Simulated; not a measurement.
# Co4P4, r2SCAN: a self-consistent calculation at fixed positions

Program: an electronic-structure code (development build), plane waves with its own PAW datasets. The cell is a known structure type with other elements put in, at an estimated volume. It was generated, and needn't be a real material.

## Input

Lengths are in Å, energies in eV and positions fractional. Keys for the starting density, mixing and convergence are left out.

```yaml
crystal:
  lattice:
    - [5.236599, 0.0, 0.0]
    - [0.0, 5.800485, 0.0]
    - [0.0, 0.0, 3.245091]
  atoms:
    - { symbol: Co, position: [0.00316, 0.19929, 0.25] }
    - { symbol: Co, position: [0.99684, 0.80071, 0.75] }
    - { symbol: Co, position: [0.49684, 0.69929, 0.75] }
    - { symbol: Co, position: [0.50316, 0.30071, 0.25] }
    - { symbol: P, position: [0.19923, 0.57736, 0.2512] }
    - { symbol: P, position: [0.80077, 0.42264, 0.7512] }
    - { symbol: P, position: [0.30077, 0.07736, 0.7512] }
    - { symbol: P, position: [0.69923, 0.92264, 0.2512] }
kpoints:
  mp_grid: { grid: [4, 3, 6], shift: [0.5, 0.5, 0.5] }
magnetization:
  spin_polarized: false
scf:
  occupations: { method: fermi_dirac }
  lower_state_search: "off"
hamiltonian:
  pseudopotentials: { kind: paw }
  xc: r2scan
basis:
  ecutwfc: 500
```

## Result

- Free energy: -23566.3612 eV per cell, -2945.7952 eV per atom (its zero depends on the PAW datasets)
- Energy extrapolated to zero smearing: -23566.2775 eV per cell
- Valence electrons: 88
- k-points at the start of the run: 12
- Spin: not polarised

Electrons near each atom are the smooth valence density's integral over a sphere (radii in Å: Co 1.39, P 1.39). The spheres may overlap, only waves up to 11 Å⁻¹ are summed, and the values aren't ionic charges.

| Atom | Electrons |
|---|---|
| Co 1 | 17.23 |
| Co 2 | 17.23 |
| Co 3 | 17.23 |
| Co 4 | 17.23 |
| P 5 | 4.83 |
| P 6 | 4.83 |
| P 7 | 4.83 |
| P 8 | 4.83 |

Long-wave Fourier components of the smooth valence density, as the integral over the cell of the density times exp(-iG·r), in electrons:

| h k l | d, Å | Re | Im |
|---|---|---|---|
| 1 1 0 | 3.887 | 14.7 | 0.00 |
| 1 -1 0 | 3.887 | 14.7 | 0.00 |
| 0 2 0 | 2.900 | -36.4 | 0.00 |
| 0 1 1 | 2.832 | -43.7 | -0.02 |
| 0 1 -1 | 2.832 | 43.7 | -0.02 |
| 2 0 0 | 2.618 | 42.9 | 0.00 |
| 1 2 0 | 2.537 | -3.96 | 0.00 |
| 1 -2 0 | 2.537 | 3.96 | 0.00 |
| 1 1 1 | 2.491 | 3.17 | -0.03 |
| 1 1 -1 | 2.491 | -3.17 | -0.03 |
| 1 -1 1 | 2.491 | 3.17 | -0.03 |
| 1 -1 -1 | 2.491 | -3.17 | -0.03 |
| 2 1 0 | 2.386 | -0.62 | 0.00 |
| 2 -1 0 | 2.386 | 0.62 | 0.00 |

This state isn't known to be the ground state. Spin polarisation was switched off, and a magnetic state may lie much lower.
